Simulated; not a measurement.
# CuNi2As2O8, PBEsol: a self-consistent calculation at fixed positions

Program: an electronic-structure code (development build), plane waves with its own PAW datasets. The cell is a known structure type with other elements put in, at an estimated volume. It was generated, and needn't be a real material.

## Input

Lengths are in Å, energies in eV and positions fractional. Keys for the starting density, mixing and convergence are left out.

```yaml
crystal:
  lattice:
    - [4.89324728, 0.0, 0.0]
    - [1.95699458, 5.11521292, 0.0]
    - [0.39887078, 1.97373407, 6.37377548]
  atoms:
    - { symbol: Cu, position: [0.5, 0.0, 0.5] }
    - { symbol: Ni, position: [0.21184, 0.73817, 0.19171] }
    - { symbol: Ni, position: [0.78816, 0.26183, 0.80829] }
    - { symbol: As, position: [0.8665, 0.3392, 0.28146] }
    - { symbol: As, position: [0.1335, 0.6608, 0.71854] }
    - { symbol: O, position: [0.1796, 0.3337, 0.3316] }
    - { symbol: O, position: [0.8204, 0.6663, 0.6684] }
    - { symbol: O, position: [0.7335, 0.2257, 0.493] }
    - { symbol: O, position: [0.2665, 0.7743, 0.507] }
    - { symbol: O, position: [0.8902, 0.1502, 0.141] }
    - { symbol: O, position: [0.1098, 0.8498, 0.859] }
    - { symbol: O, position: [0.6756, 0.6372, 0.1722] }
    - { symbol: O, position: [0.3244, 0.3628, 0.8278] }
kpoints:
  mp_grid: { grid: [4, 4, 3], shift: [0.0, 0.5, 0.5] }
magnetization:
  spin_polarized: false
scf:
  occupations: { method: fermi_dirac }
  lower_state_search: "off"
hamiltonian:
  pseudopotentials: { kind: paw }
  xc: pbesol
basis:
  ecutwfc: 420
```

## Result

- Free energy: -32296.9110 eV per cell, -2484.3778 eV per atom (its zero depends on the PAW datasets)
- Energy extrapolated to zero smearing: -32296.6722 eV per cell
- Valence electrons: 133
- k-points at the start of the run: 24
- Spin: not polarised

Electrons near each atom are the smooth valence density's integral over a sphere (radii in Å: Cu 1.40, Ni 1.38, As 1.40, O 0.95). The spheres may overlap, only waves up to 11 Å⁻¹ are summed, and the values aren't ionic charges.

| Atom | Electrons |
|---|---|
| Cu 1 | 18.79 |
| Ni 2 | 17.07 |
| Ni 3 | 17.07 |
| As 4 | 19.09 |
| As 5 | 19.09 |
| O 6 | 5.90 |
| O 7 | 5.90 |
| O 8 | 5.93 |
| O 9 | 5.93 |
| O 10 | 5.89 |
| O 11 | 5.89 |
| O 12 | 5.91 |
| O 13 | 5.91 |

Long-wave Fourier components of the smooth valence density, as its integral over the cell times exp(-iG·r), in electrons:

| h k l | d, Å | Re | Im |
|---|---|---|---|
| 0 0 1 | 6.374 | -15.2 | 0.00 |
| 0 1 0 | 4.886 | -3.14 | 0.00 |
| 0 1 1 | 4.588 | -12.1 | 0.00 |
| 1 0 0 | 4.564 | 13.7 | 0.00 |
| 1 1 0 | 4.154 | 24.7 | 0.00 |
| 1 1 1 | 3.859 | 2.21 | 0.00 |
| 1 0 -1 | 3.806 | 22.0 | 0.00 |
| 1 0 1 | 3.622 | 11.7 | 0.00 |
| 0 1 -1 | 3.420 | -13.9 | 0.00 |
| 1 1 -1 | 3.195 | 42.4 | 0.00 |
| 0 0 2 | 3.187 | -27.1 | 0.00 |
| 0 1 2 | 3.126 | 62.9 | 0.00 |
| 1 -1 0 | 2.865 | -54.6 | 0.00 |
| 1 -1 -1 | 2.841 | 8.06 | 0.00 |

This state isn't known to be the ground state.
